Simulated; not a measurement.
# Mn2O2, a composed functional: a self-consistent calculation at fixed positions

Program: an electronic-structure code (development build), plane waves with its own PAW datasets. The cell is strained, with displaced atoms. It was generated, and needn't be a real material.

## Input

Lengths are in Å, energies in eV and positions fractional. Keys for the starting density, mixing and convergence are left out.

```yaml
crystal:
  lattice:
    - [-2.441737, 4.530938, 2.306473]
    - [2.263432, -0.022147, 2.172463]
    - [2.213681, 2.137639, 0.027604]
  atoms:
    - { symbol: Mn, position: [0.981327, 0.883202, 0.027356], spin: 4.5 }
    - { symbol: Mn, position: [0.527048, 0.559947, 0.908876], spin: -4.5 }
    - { symbol: O, position: [0.254664, 0.763036, 0.462932], spin: 0.0 }
    - { symbol: O, position: [0.773082, 0.268684, 0.41934], spin: 0.0 }
kpoints:
  mp_grid: { grid: [2, 4, 4], shift: [0, 0, 0] }
magnetization:
  spin_polarized: true
scf:
  occupations: { method: cold, width: 0.0338 }
hamiltonian:
  pseudopotentials: { kind: paw }
  xc:
    exchange: pbe
    correlation: pbe
    exx: [{ coeff: 0.344, omega: 0.87 }, { coeff: 0.068 }]
basis:
  ecutwfc: 420
```

## Result

The hybrid ran on the mesh above. Its free energy and density were then corrected to a 4×7×7 mesh, by adding the change that a PBE run showed between the two meshes.

- Free energy: -8931.7280 eV per cell, -2232.9320 eV per atom (its zero depends on the PAW datasets)
- Valence electrons: 42
- k-points at the start of the run: 20
- Spin: collinear
- Total spin moment of the cell: about 0.0 μB

Electrons near each atom are the smooth valence density's integral over a sphere (radii in Å: Mn 1.40, O 0.95). The spheres may overlap, only waves up to 11 Å⁻¹ are summed, and the values aren't ionic charges. The spin moments are the program's own, from other spheres that don't overlap.

| Atom | Electrons | Spin moment, μB |
|---|---|---|
| Mn 1 | 14.58 | 3.74 |
| Mn 2 | 14.11 | -4.13 |
| O 3 | 5.66 | -0.01 |
| O 4 | 5.82 | 0.03 |

Long-wave Fourier components of the smooth valence density, as its integral over the cell times exp(-iG·r), in electrons:

| h k l | d, Å | Re | Im |
|---|---|---|---|
| 1 0 0 | 5.351 | 0.75 | 3.59 |
| 0 1 1 | 2.684 | -2.26 | 3.01 |
| 2 0 0 | 2.675 | 10.3 | 0.48 |
| 0 1 0 | 2.625 | -1.93 | 9.90 |
| 1 0 1 | 2.595 | 1.37 | -4.06 |
| 1 -1 0 | 2.568 | 8.79 | -3.61 |
| 1 1 1 | 2.540 | 8.71 | 4.65 |
| 0 0 1 | 2.495 | 9.54 | 0.59 |
| 1 -1 -1 | 2.280 | 22.4 | -9.24 |
| 2 0 1 | 2.203 | 23.2 | 3.78 |
| 1 1 0 | 2.190 | 19.2 | 0.66 |
| 2 -1 0 | 2.095 | -1.59 | -4.10 |
| 2 1 1 | 2.037 | -2.25 | 6.66 |
| 1 0 -1 | 2.030 | 0.63 | 7.97 |

This state isn't known to be the ground state.
